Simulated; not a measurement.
# Hf2Te2Ge2, r2SCAN: a self-consistent calculation at fixed positions

Program: an electronic-structure code (development build), plane waves with its own PAW datasets. The cell is a known structure type with other elements put in, then strained and with its atoms displaced. It was generated, and needn't be a real material.

## Input

Lengths are in Å, energies in eV and positions fractional. Keys for the starting density, mixing and convergence are left out.

```yaml
crystal:
  lattice:
    - [3.834553, -0.026145, -0.033114]
    - [-0.026145, 3.887015, -0.042121]
    - [-0.074355, -0.094579, 8.816036]
  atoms:
    - { symbol: Hf, position: [0.031358, 0.442555, 0.240014] }
    - { symbol: Hf, position: [0.533624, 0.0425, 0.770085] }
    - { symbol: Te, position: [0.92325, 0.517699, 0.603751] }
    - { symbol: Te, position: [0.436929, 0.950872, 0.391324] }
    - { symbol: Ge, position: [0.961143, 0.032448, 0.002013] }
    - { symbol: Ge, position: [0.49732, 0.490893, 0.99753] }
kpoints:
  mp_grid: { grid: [5, 5, 2], shift: [0.5, 0.5, 0.0] }
magnetization:
  spin_polarized: false
scf:
  occupations: { method: fermi_dirac }
  lower_state_search: "off"
hamiltonian:
  pseudopotentials: { kind: paw }
  xc: r2scan
basis:
  ecutwfc: 500
```

## Result

- Free energy: -54064.3610 eV per cell, -9010.7268 eV per atom (its zero depends on the PAW datasets)
- Energy extrapolated to zero smearing: -54064.3347 eV per cell
- Valence electrons: 112
- k-points at the start of the run: 26
- Spin: not polarised

Electrons near each atom are the smooth valence density's integral over a sphere (radii in Å: Hf 1.40, Te 1.40, Ge 1.40). The spheres may overlap, only waves up to 11 Å⁻¹ are summed, and the values aren't ionic charges.

| Atom | Electrons |
|---|---|
| Hf 1 | 23.93 |
| Hf 2 | 23.96 |
| Te 3 | 14.24 |
| Te 4 | 14.27 |
| Ge 5 | 13.24 |
| Ge 6 | 13.18 |

Long-wave Fourier components of the smooth valence density, as its integral over the cell times exp(-iG·r), in electrons:

| h k l | d, Å | Re | Im |
|---|---|---|---|
| 0 0 1 | 8.813 | 7.87 | -0.46 |
| 0 0 2 | 4.407 | -12.5 | 2.86 |
| 0 1 0 | 3.886 | -0.08 | -10.6 |
| 1 0 0 | 3.834 | -0.67 | 3.62 |
| 0 1 -1 | 3.585 | 1.97 | -30.4 |
| 1 0 -1 | 3.538 | 12.0 | 27.4 |
| 0 1 1 | 3.528 | 1.14 | 15.6 |
| 1 0 1 | 3.494 | -14.7 | -23.4 |
| 0 1 -2 | 2.947 | 0.54 | -14.5 |
| 0 0 3 | 2.938 | 17.2 | 1.38 |
| 1 0 -2 | 2.917 | -6.68 | 25.4 |
| 0 1 2 | 2.884 | -2.30 | 31.3 |
| 1 0 2 | 2.868 | 5.94 | -20.3 |
| 1 -1 0 | 2.748 | -28.4 | 5.86 |

This state isn't known to be the ground state.
